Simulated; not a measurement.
# Cs2TiCl6Na, PBE +U: a self-consistent calculation at fixed positions

Program: an electronic-structure code (development build), plane waves with its own PAW datasets. The cell is a known structure type with other elements put in, at an estimated volume. It was generated, and needn't be a real material.

## Input

Lengths are in Å, energies in eV and positions fractional. Keys for the starting density, mixing and convergence are left out.

```yaml
crystal:
  lattice:
    - [0.0, 5.219766, 5.219766]
    - [5.219766, 0.0, 5.219766]
    - [5.219766, 5.219766, 0.0]
  atoms:
    - { symbol: Cs, position: [0.75, 0.75, 0.75] }
    - { symbol: Cs, position: [0.25, 0.25, 0.25] }
    - { symbol: Ti, position: [0.0, 0.0, 0.0], spin: 1.0 }
    - { symbol: Cl, position: [0.7696, 0.7696, 0.2304] }
    - { symbol: Cl, position: [0.2304, 0.2304, 0.7696] }
    - { symbol: Cl, position: [0.2304, 0.7696, 0.7696] }
    - { symbol: Cl, position: [0.7696, 0.2304, 0.2304] }
    - { symbol: Cl, position: [0.7696, 0.2304, 0.7696] }
    - { symbol: Cl, position: [0.2304, 0.7696, 0.2304] }
    - { symbol: Na, position: [0.5, 0.5, 0.5] }
kpoints:
  mp_grid: { grid: [3, 3, 3], shift: [0.0, 0.0, 0.0] }
magnetization:
  spin_polarized: true
scf:
  occupations: { method: cold, width: 0.0556 }
hamiltonian:
  pseudopotentials: { kind: paw }
  xc: pbe
  hubbard:
    projectors: all-electron-ortho-atomic
    sites: [{ species: Ti, l: d, u_eff: 6.28 }]
    double_counting: amf
basis:
  ecutwfc: 420
```

## Result

- Free energy: -21824.9289 eV per cell, -2182.4929 eV per atom (its zero depends on the PAW datasets)
- Energy extrapolated to zero smearing: -21824.9289 eV per cell
- Valence electrons: 81
- k-points at the start of the run: 14 (the crystal's symmetry wasn't imposed)
- Spin: collinear
- Total spin moment of the cell: about 1.0 μB

Electrons near each atom are the smooth valence density's integral over a sphere (radii in Å: Cs 1.40, Ti 1.40, Cl 1.28, Na 1.40). The spheres may overlap, only waves up to 11 Å⁻¹ are summed, and the values aren't ionic charges. The spin moments are the program's own, from other spheres that don't overlap.

| Atom | Electrons | Spin moment, μB |
|---|---|---|
| Cs 1 | 6.69 | 0.00 |
| Cs 2 | 6.69 | 0.00 |
| Ti 3 | 10.93 | 0.64 |
| Cl 4 | 6.26 | 0.03 |
| Cl 5 | 6.26 | 0.03 |
| Cl 6 | 6.26 | 0.03 |
| Cl 7 | 6.26 | 0.03 |
| Cl 8 | 6.26 | 0.03 |
| Cl 9 | 6.26 | 0.03 |
| Na 10 | 8.23 | 0.00 |

Eigenvalues of the Hubbard occupation matrices (spin up; spin down):

- Ti 3 3d: 0.08 0.08 0.23 0.25 0.99; 0.08 0.10 0.11 0.29 0.30

Long-wave Fourier components of the smooth valence density, as its integral over the cell times exp(-iG·r), in electrons:

| h k l | d, Å | Re | Im |
|---|---|---|---|
| 0 0 1 | 6.027 | 6.56 | 0.00 |
| 0 1 0 | 6.027 | 6.58 | 0.00 |
| 1 0 0 | 6.027 | 6.56 | 0.00 |
| 1 1 1 | 6.027 | 6.58 | 0.00 |
| 0 1 1 | 5.220 | 17.2 | 0.00 |
| 1 0 1 | 5.220 | 17.1 | 0.00 |
| 1 1 0 | 5.220 | 17.2 | 0.00 |
| 1 2 1 | 3.691 | 15.4 | 0.00 |
| 2 1 1 | 3.691 | 15.3 | 0.00 |
| 0 1 -1 | 3.691 | 15.3 | 0.00 |
| 1 0 -1 | 3.691 | 15.2 | 0.00 |
| 1 1 2 | 3.691 | 15.3 | 0.00 |
| 1 -1 0 | 3.691 | 15.3 | 0.00 |
| 0 1 2 | 3.148 | -0.21 | 0.00 |

This state isn't known to be the ground state.
